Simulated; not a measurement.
# Rb2Sb2K2S8, r2SCAN: a self-consistent calculation at fixed positions

Program: an electronic-structure code (development build), plane waves with its own PAW datasets. The cell is a known structure type with other elements put in, at an estimated volume. It was generated, and needn't be a real material.

## Input

Lengths are in Å, energies in eV and positions fractional. Keys for the starting density, mixing and convergence are left out.

```yaml
crystal:
  lattice:
    - [6.69123, 0.0, 0.0]
    - [0.0, 6.834099, 0.0]
    - [-2.703113, 0.0, 8.419201]
  atoms:
    - { symbol: Rb, position: [0.2698, 0.96425, 0.94753] }
    - { symbol: Rb, position: [0.7302, 0.46425, 0.05247] }
    - { symbol: Sb, position: [0.72077, 0.99863, 0.82084] }
    - { symbol: Sb, position: [0.27923, 0.49863, 0.17916] }
    - { symbol: K, position: [0.2329, 0.9821, 0.4361] }
    - { symbol: K, position: [0.7671, 0.4821, 0.5639] }
    - { symbol: S, position: [0.4741, 0.2375, 0.7753] }
    - { symbol: S, position: [0.5259, 0.7375, 0.2247] }
    - { symbol: S, position: [0.4843, 0.228, 0.2084] }
    - { symbol: S, position: [0.5157, 0.728, 0.7916] }
    - { symbol: S, position: [0.9208, 0.0008, 0.6589] }
    - { symbol: S, position: [0.0792, 0.5008, 0.3411] }
    - { symbol: S, position: [0.0729, 0.5567, 0.927] }
    - { symbol: S, position: [0.9271, 0.0567, 0.073] }
kpoints:
  mp_grid: { grid: [3, 3, 2], shift: [0.0, 0.5, 0.5] }
magnetization:
  spin_polarized: false
scf:
  occupations: { method: fermi_dirac, width: 0.054 }
  lower_state_search: "off"
hamiltonian:
  pseudopotentials: { kind: paw }
  xc: r2scan
basis:
  ecutwfc: 500
```

## Result

- Free energy: -29891.9741 eV per cell, -2135.1410 eV per atom (its zero depends on the PAW datasets)
- Energy extrapolated to zero smearing: -29891.9040 eV per cell
- Valence electrons: 114
- k-points at the start of the run: 6
- Spin: not polarised

Electrons near each atom are the smooth valence density's integral over a sphere (radii in Å: Rb 1.40, Sb 1.40, K 1.40, S 1.32). The spheres may overlap, only waves up to 11 Å⁻¹ are summed, and the values aren't ionic charges.

| Atom | Electrons |
|---|---|
| Rb 1 | 7.63 |
| Rb 2 | 7.63 |
| Sb 3 | 13.58 |
| Sb 4 | 13.58 |
| K 5 | 7.80 |
| K 6 | 7.80 |
| S 7 | 5.37 |
| S 8 | 5.37 |
| S 9 | 5.36 |
| S 10 | 5.36 |
| S 11 | 5.40 |
| S 12 | 5.40 |
| S 13 | 5.37 |
| S 14 | 5.37 |

Long-wave Fourier components of the smooth valence density, as its integral over the cell times exp(-iG·r), in electrons:

| h k l | d, Å | Re | Im |
|---|---|---|---|
| 0 0 1 | 8.419 | 20.4 | 0.00 |
| 1 0 0 | 6.371 | -6.98 | 0.00 |
| 1 0 -1 | 6.047 | 19.1 | 0.00 |
| 0 1 1 | 5.306 | -1.64 | 24.2 |
| 0 1 -1 | 5.306 | 1.64 | -24.2 |
| 1 1 0 | 4.660 | 3.21 | 4.65 |
| 1 -1 0 | 4.660 | -3.21 | 4.65 |
| 1 1 -1 | 4.529 | 2.97 | 12.3 |
| 1 -1 -1 | 4.529 | -2.97 | 12.3 |
| 1 0 1 | 4.466 | -27.4 | 0.00 |
| 0 0 2 | 4.210 | -8.54 | 0.00 |
| 1 0 -2 | 4.143 | 12.1 | 0.00 |
| 1 1 1 | 3.738 | 0.67 | 9.12 |
| 1 -1 1 | 3.738 | -0.67 | 9.12 |

This state isn't known to be the ground state.
